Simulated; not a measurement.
# La2Au2Y2, LDA: a self-consistent calculation at fixed positions

Program: an electronic-structure code (development build), plane waves with its own PAW datasets. The cell is a known structure type with other elements put in, at an estimated volume. It was generated, and needn't be a real material.

## Input

Lengths are in Å, energies in eV and positions fractional. Keys for the starting density, mixing and convergence are left out.

```yaml
crystal:
  lattice:
    - [4.63901, 0.0, 0.0]
    - [-2.319505, 4.017505, 0.0]
    - [0.0, 0.0, 8.484231]
  atoms:
    - { symbol: La, position: [0.0, 0.0, 0.0096] }
    - { symbol: La, position: [0.0, 0.0, 0.5096] }
    - { symbol: Au, position: [0.3333, 0.6667, 0.25] }
    - { symbol: Au, position: [0.6666, 0.3333, 0.75] }
    - { symbol: "Y", position: [0.3333, 0.6667, 0.7773] }
    - { symbol: "Y", position: [0.6666, 0.3333, 0.2773] }
kpoints:
  mp_grid: { grid: [5, 5, 2], shift: [0.0, 0.0, 0.5] }
magnetization:
  spin_polarized: false
scf:
  occupations: { method: cold, width: 0.011 }
  lower_state_search: "off"
hamiltonian:
  pseudopotentials: { kind: paw }
  xc: lda
basis:
  ecutwfc: 420
```

## Result

- Free energy: -45375.5044 eV per cell, -7562.5841 eV per atom (its zero depends on the PAW datasets)
- Energy extrapolated to zero smearing: -45375.5041 eV per cell
- Valence electrons: 82
- k-points at the start of the run: 15
- Spin: not polarised

Electrons near each atom are the smooth valence density's integral over a sphere (radii in Å: La 1.40, Au 1.40, Y 1.40). The spheres may overlap, only waves up to 11 Å⁻¹ are summed, and the values aren't ionic charges.

| Atom | Electrons |
|---|---|
| La 1 | 8.24 |
| La 2 | 8.24 |
| Au 3 | 18.05 |
| Au 4 | 18.05 |
| Y 5 | 9.17 |
| Y 6 | 9.17 |

Long-wave Fourier components of the smooth valence density, as its integral over the cell times exp(-iG·r), in electrons:

| h k l | d, Å | Re | Im |
|---|---|---|---|
| 0 0 2 | 4.242 | -30.8 | 3.38 |
| 0 1 0 | 4.018 | -9.36 | 0.00 |
| 1 0 0 | 4.018 | -9.37 | -0.01 |
| 1 -1 0 | 4.018 | -9.37 | -0.01 |
| 0 1 1 | 3.631 | 12.6 | 1.86 |
| 0 1 -1 | 3.631 | -12.6 | 1.86 |
| 1 0 1 | 3.631 | -12.6 | -1.86 |
| 1 0 -1 | 3.631 | 12.6 | -1.85 |
| 1 -1 1 | 3.631 | 12.6 | 1.86 |
| 1 -1 -1 | 3.631 | -12.6 | 1.85 |
| 0 1 2 | 2.917 | 23.5 | -2.60 |
| 0 1 -2 | 2.917 | 23.5 | 2.60 |
| 1 0 2 | 2.917 | 23.5 | -2.60 |
| 1 0 -2 | 2.917 | 23.5 | 2.61 |

This state isn't known to be the ground state.
